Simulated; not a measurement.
# Pd2Y2Si2, r2SCAN: a self-consistent calculation at fixed positions

Program: an electronic-structure code (development build), plane waves with its own PAW datasets. The cell is a known structure type with other elements put in, at an estimated volume. It was generated, and needn't be a real material.

## Input

Lengths are in Å, energies in eV and positions fractional. Keys for the starting density, mixing and convergence are left out.

```yaml
crystal:
  lattice:
    - [4.247607, 0.0, 0.0]
    - [-2.123803, 3.678538, 0.0]
    - [0.0, 0.0, 7.62869]
  atoms:
    - { symbol: Pd, position: [0.3333, 0.6667, 0.25] }
    - { symbol: Pd, position: [0.6666, 0.3333, 0.75] }
    - { symbol: "Y", position: [0.0, 0.0, 0.0] }
    - { symbol: "Y", position: [0.0, 0.0, 0.5] }
    - { symbol: Si, position: [0.3333, 0.6667, 0.75] }
    - { symbol: Si, position: [0.6666, 0.3333, 0.25] }
kpoints:
  mp_grid: { grid: [5, 5, 3], shift: [0.0, 0.0, 0.0] }
magnetization:
  spin_polarized: false
scf:
  occupations: { method: methfessel_paxton, width: 0.1497 }
  lower_state_search: "off"
hamiltonian:
  pseudopotentials: { kind: paw }
  xc: r2scan
basis:
  ecutwfc: 500
```

## Result

- Free energy: -22974.9624 eV per cell, -3829.1604 eV per atom (its zero depends on the PAW datasets)
- Energy extrapolated to zero smearing: -22974.9585 eV per cell
- Valence electrons: 66
- k-points at the start of the run: 18
- Spin: not polarised

Electrons near each atom are the smooth valence density's integral over a sphere (radii in Å: Pd 1.40, Y 1.40, Si 1.40). The spheres may overlap, only waves up to 11 Å⁻¹ are summed, and the values aren't ionic charges.

| Atom | Electrons |
|---|---|
| Pd 1 | 17.56 |
| Pd 2 | 17.56 |
| Y 3 | 8.79 |
| Y 4 | 8.79 |
| Si 5 | 3.52 |
| Si 6 | 3.52 |

Long-wave Fourier components of the smooth valence density, as the integral over the cell of the density times exp(-iG·r), in electrons:

| h k l | d, Å | Re | Im |
|---|---|---|---|
| 0 0 2 | 3.814 | -17.8 | 0.00 |
| 0 1 0 | 3.679 | -2.36 | 0.00 |
| 1 -1 0 | 3.679 | -2.37 | 0.00 |
| 1 0 0 | 3.679 | -2.37 | 0.00 |
| 0 1 1 | 3.313 | 19.3 | 0.00 |
| 0 1 -1 | 3.313 | -19.3 | 0.00 |
| 1 -1 1 | 3.313 | 19.3 | 0.01 |
| 1 -1 -1 | 3.313 | -19.3 | -0.01 |
| 1 0 1 | 3.313 | -19.3 | -0.01 |
| 1 0 -1 | 3.313 | 19.3 | 0.01 |
| 0 1 2 | 2.648 | 20.0 | 0.00 |
| 0 1 -2 | 2.648 | 20.0 | 0.00 |
| 1 0 2 | 2.648 | 20.0 | 0.00 |
| 1 0 -2 | 2.648 | 20.0 | 0.00 |

This state isn't known to be the ground state.
